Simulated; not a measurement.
# La4FeLiO8, a composed functional: a self-consistent calculation at fixed positions

Program: an electronic-structure code (development build), plane waves with its own PAW datasets. The cell is a known structure type with other elements put in, at an estimated volume. It was generated, and needn't be a real material.

## Input

Lengths are in Å, energies in eV and positions fractional. Keys for the starting density, mixing and convergence are left out.

```yaml
crystal:
  lattice:
    - [-5.20666743, 0.0, 0.0]
    - [0.0, -5.20597284, 0.0]
    - [0.0, 2.60298642, 6.5205534]
  atoms:
    - { symbol: La, position: [0.0, 0.3622, 0.7244] }
    - { symbol: La, position: [0.0, 0.6378, 0.2756] }
    - { symbol: La, position: [0.5, 0.8622, 0.7244] }
    - { symbol: La, position: [0.5, 0.1378, 0.2756] }
    - { symbol: Fe, position: [0.0, 0.0, 0.0] }
    - { symbol: Li, position: [0.5, 0.5, 0.0] }
    - { symbol: O, position: [0.752, 0.767, 0.0] }
    - { symbol: O, position: [0.248, 0.233, 0.0] }
    - { symbol: O, position: [0.752, 0.233, 0.0] }
    - { symbol: O, position: [0.248, 0.767, 0.0] }
    - { symbol: O, position: [0.0, 0.1808, 0.3616] }
    - { symbol: O, position: [0.0, 0.8192, 0.6384] }
    - { symbol: O, position: [0.5, 0.6808, 0.3616] }
    - { symbol: O, position: [0.5, 0.3192, 0.6384] }
kpoints:
  mp_grid: { grid: [4, 4, 3], shift: [0.5, 0.5, 0.0] }
magnetization:
  spin_polarized: false
scf:
  occupations: { method: fermi_dirac }
  lower_state_search: "off"
hamiltonian:
  pseudopotentials: { kind: paw }
  xc: { exchange: { slater: 0.88, pbe: 0.12 }, correlation: pbesol }
basis:
  ecutwfc: 420
```

## Result

- Free energy: -33240.9302 eV per cell, -2374.3522 eV per atom (its zero depends on the PAW datasets)
- Energy extrapolated to zero smearing: -33240.7805 eV per cell
- Valence electrons: 111
- k-points at the start of the run: 12
- Spin: not polarised

Electrons near each atom are the smooth valence density's integral over a sphere (radii in Å: La 1.40, Fe 1.40, Li 1.40, O 0.95). The spheres may overlap, only waves up to 11 Å⁻¹ are summed, and the values aren't ionic charges.

| Atom | Electrons |
|---|---|
| La 1 | 8.23 |
| La 2 | 8.23 |
| La 3 | 8.28 |
| La 4 | 8.28 |
| Fe 5 | 17.84 |
| Li 6 | 4.23 |
| O 7 | 5.73 |
| O 8 | 5.73 |
| O 9 | 5.73 |
| O 10 | 5.73 |
| O 11 | 5.56 |
| O 12 | 5.56 |
| O 13 | 5.57 |
| O 14 | 5.57 |

Long-wave Fourier components of the smooth valence density, as its integral over the cell times exp(-iG·r), in electrons:

| h k l | d, Å | Re | Im |
|---|---|---|---|
| 0 0 1 | 6.521 | 19.9 | 0.00 |
| 1 0 0 | 5.207 | 11.7 | 0.00 |
| 0 1 0 | 4.835 | 13.6 | 0.00 |
| 0 1 -1 | 4.835 | 13.6 | 0.00 |
| 1 0 1 | 4.069 | 11.1 | 0.00 |
| 1 0 -1 | 4.069 | 11.1 | 0.00 |
| 1 1 0 | 3.543 | 9.28 | 0.00 |
| 1 1 -1 | 3.543 | 9.27 | 0.00 |
| 1 -1 0 | 3.543 | 9.28 | 0.00 |
| 1 -1 1 | 3.543 | 9.27 | 0.00 |
| 0 1 1 | 3.337 | 12.0 | 0.00 |
| 0 1 -2 | 3.337 | 12.0 | 0.00 |
| 0 0 2 | 3.260 | 12.1 | 0.00 |
| 1 1 1 | 2.809 | 8.48 | 0.00 |

This state isn't known to be the ground state.
